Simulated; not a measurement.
# SbAg3, PBE: a self-consistent calculation at fixed positions

Program: an electronic-structure code (development build), plane waves with its own PAW datasets. The cell is strained, with displaced atoms. It was generated, and needn't be a real material.

## Input

Lengths are in Å, energies in eV and positions fractional. Keys for the starting density, mixing and convergence are left out.

```yaml
crystal:
  lattice:
    - [4.775155, 0.04442, -0.033591]
    - [0.027494, 2.947527, 0.018323]
    - [-0.036397, 0.032075, 5.144858]
  atoms:
    - { symbol: Sb, position: [0.951406, 0.091263, 0.001632] }
    - { symbol: Ag, position: [0.472953, 0.504519, 0.198867] }
    - { symbol: Ag, position: [0.989454, 0.673993, 0.414067] }
    - { symbol: Ag, position: [0.516257, 0.065938, 0.651925] }
kpoints:
  mp_grid: { grid: [4, 6, 4], shift: [0.5, 0.0, 0.5] }
magnetization:
  spin_polarized: false
scf:
  occupations: { method: fermi_dirac }
  lower_state_search: "off"
hamiltonian:
  pseudopotentials: { kind: paw }
  xc: pbe
basis:
  ecutwfc: 420
```

## Result

- Free energy: -29254.6692 eV per cell, -7313.6673 eV per atom (its zero depends on the PAW datasets)
- Energy extrapolated to zero smearing: -29254.6579 eV per cell
- Valence electrons: 72
- k-points at the start of the run: 48
- Spin: not polarised

Electrons near each atom are the smooth valence density's integral over a sphere (radii in Å: Sb 1.40, Ag 1.40). The spheres may overlap, only waves up to 11 Å⁻¹ are summed, and the values aren't ionic charges.

| Atom | Electrons |
|---|---|
| Sb 1 | 13.31 |
| Ag 2 | 18.23 |
| Ag 3 | 18.32 |
| Ag 4 | 18.12 |

Long-wave Fourier components of the smooth valence density, as its integral over the cell times exp(-iG·r), in electrons:

| h k l | d, Å | Re | Im |
|---|---|---|---|
| 0 0 1 | 5.144 | -6.15 | -10.7 |
| 1 0 0 | 4.774 | -4.47 | 3.53 |
| 1 0 -1 | 3.525 | 4.20 | 6.19 |
| 1 0 1 | 3.475 | -1.60 | -4.88 |
| 0 1 0 | 2.947 | 0.58 | 1.65 |
| 0 0 2 | 2.572 | 0.27 | -7.43 |
| 0 1 1 | 2.571 | 10.4 | 11.4 |
| 0 1 -1 | 2.543 | -7.48 | -31.0 |
| 1 1 0 | 2.529 | 3.00 | 14.3 |
| 1 -1 0 | 2.487 | 0.79 | -5.29 |
| 2 0 0 | 2.387 | 35.9 | 6.76 |
| 1 0 -2 | 2.278 | 22.6 | -20.2 |
| 1 1 1 | 2.272 | 20.5 | -24.9 |
| 1 1 -1 | 2.267 | 17.1 | 2.25 |

This state isn't known to be the ground state.
